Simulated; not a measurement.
# YOCN, r2SCAN: a self-consistent calculation at fixed positions

Program: an electronic-structure code (development build), plane waves with its own PAW datasets. The cell is a known structure type with other elements put in, at an estimated volume. It was generated, and needn't be a real material.

## Input

Lengths are in Å, energies in eV and positions fractional. Keys for the starting density, mixing and convergence are left out.

```yaml
crystal:
  lattice:
    - [1.22652, -3.525053, 0.0]
    - [0.0, 1.975905, -3.16641]
    - [4.452297, 3.525053, 0.0]
  atoms:
    - { symbol: "Y", position: [0.5, 0.5, 0.5] }
    - { symbol: O, position: [0.92, 0.08, 0.76] }
    - { symbol: C, position: [0.995, 0.005, 0.985] }
    - { symbol: "N", position: [0.075, 0.925, 0.225] }
kpoints:
  mp_grid: { grid: [6, 6, 4], shift: [0.5, 0.5, 0.5] }
magnetization:
  spin_polarized: false
scf:
  occupations: { method: fermi_dirac, width: 0.0318 }
  lower_state_search: "off"
hamiltonian:
  pseudopotentials: { kind: paw }
  xc: r2scan
basis:
  ecutwfc: 500
```

## Result

- Free energy: -5064.1769 eV per cell, -1266.0442 eV per atom (its zero depends on the PAW datasets)
- Energy extrapolated to zero smearing: -5064.1738 eV per cell
- Valence electrons: 26
- k-points at the start of the run: 42
- Spin: not polarised

Electrons near each atom are the smooth valence density's integral over a sphere (radii in Å: Y 1.40, O 0.95, C 1.06, N 1.02). The spheres may overlap, only waves up to 11 Å⁻¹ are summed, and the values aren't ionic charges.

| Atom | Electrons |
|---|---|
| Y 1 | 8.87 |
| O 2 | 6.09 |
| C 3 | 5.43 |
| N 4 | 5.22 |

Long-wave Fourier components of the smooth valence density, as its integral over the cell times exp(-iG·r), in electrons:

| h k l | d, Å | Re | Im |
|---|---|---|---|
| 0 0 1 | 5.254 | -4.07 | 1.24 |
| 1 -1 -1 | 3.166 | 3.83 | -0.60 |
| 0 1 0 | 3.166 | 3.83 | -0.60 |
| 1 0 0 | 3.166 | 3.83 | 0.60 |
| 0 1 1 | 2.991 | 11.6 | 1.06 |
| 1 -1 0 | 2.991 | 11.6 | 1.05 |
| 1 0 -1 | 2.991 | 11.6 | -1.06 |
| 0 0 2 | 2.627 | -0.60 | -0.23 |
| 0 1 -1 | 2.499 | 3.39 | -0.96 |
| 1 -1 -2 | 2.499 | 3.39 | -0.96 |
| 1 0 1 | 2.499 | 3.39 | 0.96 |
| 1 -1 1 | 2.257 | -6.80 | 0.50 |
| 0 1 2 | 2.257 | -6.81 | 0.50 |
| 1 0 -2 | 2.257 | -6.81 | -0.50 |

This state isn't known to be the ground state.
